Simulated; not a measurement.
# GdPd2Mn3, PBE +U: a self-consistent calculation at fixed positions

Program: an electronic-structure code (development build), plane waves with its own PAW datasets. The cell is a known structure type with other elements put in, at an estimated volume. It was generated, and needn't be a real material.

## Input

Lengths are in Å, energies in eV and positions fractional. Keys for the starting density, mixing and convergence are left out.

```yaml
crystal:
  lattice:
    - [5.30815838, 0.0, 0.0]
    - [-2.65407969, 4.59700516, 0.0]
    - [0.0, 0.0, 4.12857844]
  atoms:
    - { symbol: Gd, position: [0.0, 0.0, 0.0] }
    - { symbol: Pd, position: [0.3333, 0.6667, 0.0] }
    - { symbol: Pd, position: [0.6666, 0.3333, 0.0] }
    - { symbol: Mn, position: [0.5, 0.0, 0.5] }
    - { symbol: Mn, position: [0.5, 0.5, 0.5] }
    - { symbol: Mn, position: [0.0, 0.5, 0.5] }
kpoints:
  mp_grid: { grid: [4, 4, 4], shift: [0.0, 0.0, 0.0] }
magnetization:
  spin_polarized: true
scf:
  occupations: { method: fermi_dirac }
hamiltonian:
  pseudopotentials: { kind: paw }
  xc: pbe
  hubbard:
    projectors: all-electron-ortho-atomic
    sites:
      - { species: Mn, l: d, u_eff: 4.9 }
      - { species: Pd, l: d, u_eff: 2.35 }
basis:
  ecutwfc: 420
```

## Result

- Free energy: -34968.9043 eV per cell, -5828.1507 eV per atom (its zero depends on the PAW datasets)
- Energy extrapolated to zero smearing: -34968.8418 eV per cell
- Valence electrons: 99
- k-points at the start of the run: 36 (the crystal's symmetry wasn't imposed)
- Spin: collinear
- Total spin moment of the cell: about -2.9 μB

Electrons near each atom are the smooth valence density's integral over a sphere (radii in Å: Gd 1.40, Pd 1.40, Mn 1.40). The spheres may overlap, only waves up to 11 Å⁻¹ are summed, and the values aren't ionic charges. The spin moments are the program's own, from other spheres that don't overlap.

| Atom | Electrons | Spin moment, μB |
|---|---|---|
| Gd 1 | 15.73 | -7.11 |
| Pd 2 | 17.67 | 0.05 |
| Pd 3 | 17.67 | 0.05 |
| Mn 4 | 14.40 | 4.25 |
| Mn 5 | 14.39 | -4.28 |
| Mn 6 | 14.40 | 4.25 |

Long-wave Fourier components of the smooth valence density, as its integral over the cell times exp(-iG·r), in electrons:

| h k l | d, Å | Re | Im |
|---|---|---|---|
| 0 1 0 | 4.597 | -13.6 | 0.00 |
| 1 -1 0 | 4.597 | -13.6 | 0.00 |
| 1 0 0 | 4.597 | -13.6 | 0.00 |
| 0 0 1 | 4.129 | 5.38 | 0.00 |
| 0 1 1 | 3.072 | 9.14 | 0.00 |
| 0 1 -1 | 3.072 | 9.14 | 0.00 |
| 1 -1 1 | 3.072 | 9.14 | 0.00 |
| 1 -1 -1 | 3.072 | 9.14 | 0.00 |
| 1 0 1 | 3.072 | 9.13 | 0.00 |
| 1 0 -1 | 3.072 | 9.13 | 0.00 |
| 1 -2 0 | 2.654 | 20.7 | 0.01 |
| 1 1 0 | 2.654 | 20.7 | 0.01 |
| 2 -1 0 | 2.654 | 20.7 | 0.01 |
| 0 2 0 | 2.299 | 24.4 | 0.00 |

This state isn't known to be the ground state.
